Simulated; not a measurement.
# Au4O6, PBE: a self-consistent calculation at fixed positions

Program: an electronic-structure code (development build), plane waves with its own PAW datasets. The cell is a known structure type with other elements put in, at an estimated volume. It was generated, and needn't be a real material.

## Input

Lengths are in Å, energies in eV and positions fractional. Keys for the starting density, mixing and convergence are left out.

```yaml
crystal:
  lattice:
    - [0.0, -3.102001, 4.524086]
    - [2.562554, -1.748063, -4.524086]
    - [5.871044, 0.0, 0.0]
  atoms:
    - { symbol: Au, position: [0.9, 0.8, 0.3] }
    - { symbol: Au, position: [0.6, 0.2, 0.2] }
    - { symbol: Au, position: [0.1, 0.2, 0.7] }
    - { symbol: Au, position: [0.4, 0.8, 0.8] }
    - { symbol: O, position: [0.2, 0.95, 0.75] }
    - { symbol: O, position: [0.3, 0.5, 0.75] }
    - { symbol: O, position: [0.75, 0.05, 0.75] }
    - { symbol: O, position: [0.8, 0.05, 0.25] }
    - { symbol: O, position: [0.7, 0.5, 0.25] }
    - { symbol: O, position: [0.25, 0.95, 0.25] }
kpoints:
  mp_grid: { grid: [4, 5, 4], shift: [0.0, 0.0, 0.0] }
magnetization:
  spin_polarized: false
scf:
  occupations: { method: fermi_dirac }
  lower_state_search: "off"
hamiltonian:
  pseudopotentials: { kind: paw }
  xc: pbe
basis:
  ecutwfc: 420
```

## Result

- Free energy: -55954.2314 eV per cell, -5595.4231 eV per atom (its zero depends on the PAW datasets)
- Energy extrapolated to zero smearing: -55954.2250 eV per cell
- Valence electrons: 112
- k-points at the start of the run: 42
- Spin: not polarised

Electrons near each atom are the smooth valence density's integral over a sphere (radii in Å: Au 1.40, O 0.95). The spheres may overlap, only waves up to 11 Å⁻¹ are summed, and the values aren't ionic charges.

| Atom | Electrons |
|---|---|
| Au 1 | 20.69 |
| Au 2 | 20.69 |
| Au 3 | 20.69 |
| Au 4 | 20.69 |
| O 5 | 6.47 |
| O 6 | 6.47 |
| O 7 | 6.47 |
| O 8 | 6.47 |
| O 9 | 6.47 |
| O 10 | 6.47 |

Long-wave Fourier components of the smooth valence density, as the integral over the cell of the density times exp(-iG·r), in electrons:

| h k l | d, Å | Re | Im |
|---|---|---|---|
| 0 1 0 | 4.000 | 26.5 | 0.00 |
| 1 0 1 | 4.000 | 26.5 | 0.00 |
| 1 -1 -1 | 4.000 | 26.5 | 0.00 |
| 1 -1 1 | 2.923 | -44.2 | 0.00 |
| 1 0 -1 | 2.923 | -44.2 | 0.00 |
| 0 1 2 | 2.923 | -44.2 | 0.00 |
| 1 1 1 | 2.743 | 33.6 | 0.00 |
| 1 -2 -1 | 2.743 | 33.6 | 0.00 |
| 2 -1 0 | 2.743 | 33.6 | 0.00 |
| 0 0 2 | 2.472 | -52.8 | 0.00 |
| 1 1 0 | 2.398 | 9.17 | 0.00 |
| 1 -2 0 | 2.398 | -9.17 | 0.00 |
| 1 1 2 | 2.398 | -9.17 | 0.00 |
| 1 -2 -2 | 2.398 | 9.17 | 0.00 |

This state isn't known to be the ground state.
